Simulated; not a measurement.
# ReF6K2, PBE: a self-consistent calculation at fixed positions

Program: an electronic-structure code (development build), plane waves with its own PAW datasets. The cell is strained, with displaced atoms. It was generated, and needn't be a real material.

## Input

Lengths are in Å, energies in eV and positions fractional. Keys for the starting density, mixing and convergence are left out.

```yaml
crystal:
  lattice:
    - [2.81745, 5.098969, 0.018712]
    - [-2.887811, 5.139592, -0.025842]
    - [0.034718, -0.003208, 4.536256]
  atoms:
    - { symbol: Re, position: [0.052095, 0.960456, 0.985001] }
    - { symbol: F, position: [0.323518, 0.849401, 0.257917] }
    - { symbol: F, position: [0.836992, 0.342931, 0.200555] }
    - { symbol: F, position: [0.835187, 0.877185, 0.218412] }
    - { symbol: F, position: [0.174682, 0.151752, 0.741923] }
    - { symbol: F, position: [0.186333, 0.690127, 0.747556] }
    - { symbol: F, position: [0.685696, 0.196977, 0.797093] }
    - { symbol: K, position: [0.324131, 0.337283, 0.329407] }
    - { symbol: K, position: [0.656638, 0.673296, 0.753563] }
kpoints:
  mp_grid: { grid: [4, 4, 4], shift: [0.0, 0.5, 0.0] }
magnetization:
  spin_polarized: false
scf:
  occupations: { method: gaussian, width: 0.037 }
  lower_state_search: "off"
hamiltonian:
  pseudopotentials: { kind: paw }
  xc: pbe
basis:
  ecutwfc: 420
```

## Result

- Free energy: -18796.1105 eV per cell, -2088.4567 eV per atom (its zero depends on the PAW datasets)
- Energy extrapolated to zero smearing: -18796.0961 eV per cell
- Valence electrons: 75
- k-points at the start of the run: 32
- Spin: not polarised

Electrons near each atom are the smooth valence density's integral over a sphere (radii in Å: Re 1.40, F 0.96, K 1.40). The spheres may overlap, only waves up to 11 Å⁻¹ are summed, and the values aren't ionic charges.

| Atom | Electrons |
|---|---|
| Re 1 | 14.84 |
| F 2 | 6.78 |
| F 3 | 6.70 |
| F 4 | 6.76 |
| F 5 | 6.74 |
| F 6 | 6.88 |
| F 7 | 6.71 |
| K 8 | 7.84 |
| K 9 | 7.85 |

Long-wave Fourier components of the smooth valence density, as the integral over the cell of the density times exp(-iG·r), in electrons:

| h k l | d, Å | Re | Im |
|---|---|---|---|
| 1 1 0 | 5.119 | 15.2 | -3.37 |
| 0 1 0 | 5.013 | 12.7 | 1.83 |
| 1 0 0 | 4.954 | 10.6 | -4.39 |
| 0 0 1 | 4.536 | 12.2 | 1.92 |
| 1 1 -1 | 3.397 | 10.0 | -4.56 |
| 1 1 1 | 3.393 | 13.9 | 0.58 |
| 0 1 -1 | 3.387 | 10.8 | 2.75 |
| 1 0 1 | 3.367 | 11.5 | 3.60 |
| 0 1 1 | 3.340 | 9.48 | 1.79 |
| 1 0 -1 | 3.324 | 9.16 | 4.87 |
| 1 2 0 | 2.947 | 7.57 | 3.09 |
| 2 1 0 | 2.911 | 6.43 | -1.12 |
| 1 -1 0 | 2.852 | 5.20 | -4.31 |
| 2 2 0 | 2.559 | -10.3 | 2.53 |

This state isn't known to be the ground state.
